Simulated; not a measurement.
# SnSrLi2Se4, PBE: a self-consistent calculation at fixed positions

Program: an electronic-structure code (development build), plane waves with its own PAW datasets. The cell is a known structure type with other elements put in, at an estimated volume. It was generated, and needn't be a real material.

## Input

Lengths are in Å, energies in eV and positions fractional. Keys for the starting density, mixing and convergence are left out.

```yaml
crystal:
  lattice:
    - [-3.432812, 3.432812, 4.081845]
    - [3.432812, -3.432812, 4.081845]
    - [3.432812, 3.432812, -4.081845]
  atoms:
    - { symbol: Sn, position: [0.0, 0.0, 0.0] }
    - { symbol: Sr, position: [0.5, 0.5, 0.0] }
    - { symbol: Li, position: [0.25, 0.75, 0.5] }
    - { symbol: Li, position: [0.75, 0.25, 0.5] }
    - { symbol: Se, position: [0.03526, 0.03526, 0.4132] }
    - { symbol: Se, position: [0.96474, 0.37794, 0.0] }
    - { symbol: Se, position: [0.62206, 0.62206, 0.5868] }
    - { symbol: Se, position: [0.37794, 0.96474, 0.0] }
kpoints:
  mp_grid: { grid: [4, 4, 4], shift: [0.0, 0.0, 0.0] }
magnetization:
  spin_polarized: false
scf:
  occupations: { method: fermi_dirac }
  lower_state_search: "off"
hamiltonian:
  pseudopotentials: { kind: paw }
  xc: pbe
basis:
  ecutwfc: 420
```

## Result

- Free energy: -31862.9691 eV per cell, -3982.8711 eV per atom (its zero depends on the PAW datasets)
- Energy extrapolated to zero smearing: -31862.9691 eV per cell
- Valence electrons: 94
- k-points at the start of the run: 13
- Spin: not polarised

Electrons near each atom are the smooth valence density's integral over a sphere (radii in Å: Sn 1.40, Sr 1.40, Li 1.40, Se 1.40). The spheres may overlap, only waves up to 11 Å⁻¹ are summed, and the values aren't ionic charges.

| Atom | Electrons |
|---|---|
| Sn 1 | 12.50 |
| Sr 2 | 7.98 |
| Li 3 | 2.79 |
| Li 4 | 2.79 |
| Se 5 | 15.15 |
| Se 6 | 15.15 |
| Se 7 | 15.15 |
| Se 8 | 15.15 |

Long-wave Fourier components of the smooth valence density, as its integral over the cell times exp(-iG·r), in electrons:

| h k l | d, Å | Re | Im |
|---|---|---|---|
| 0 1 0 | 5.255 | 11.1 | 0.00 |
| 0 1 -1 | 5.255 | 11.1 | 0.00 |
| 1 0 0 | 5.255 | 11.1 | 0.00 |
| 1 0 -1 | 5.255 | 11.1 | 0.00 |
| 0 0 1 | 4.855 | 17.2 | 0.00 |
| 1 -1 0 | 4.855 | 17.2 | 0.00 |
| 1 1 -1 | 4.082 | -16.4 | 0.00 |
| 1 -1 1 | 3.433 | -22.3 | 0.00 |
| 1 -1 -1 | 3.433 | -22.3 | 0.00 |
| 0 2 -1 | 3.124 | 15.2 | 34.8 |
| 1 1 0 | 3.124 | 15.2 | -34.8 |
| 1 1 -2 | 3.124 | 15.2 | -34.8 |
| 2 0 -1 | 3.124 | 15.2 | 34.8 |
| 0 1 1 | 2.874 | -1.21 | -18.8 |

This state isn't known to be the ground state.
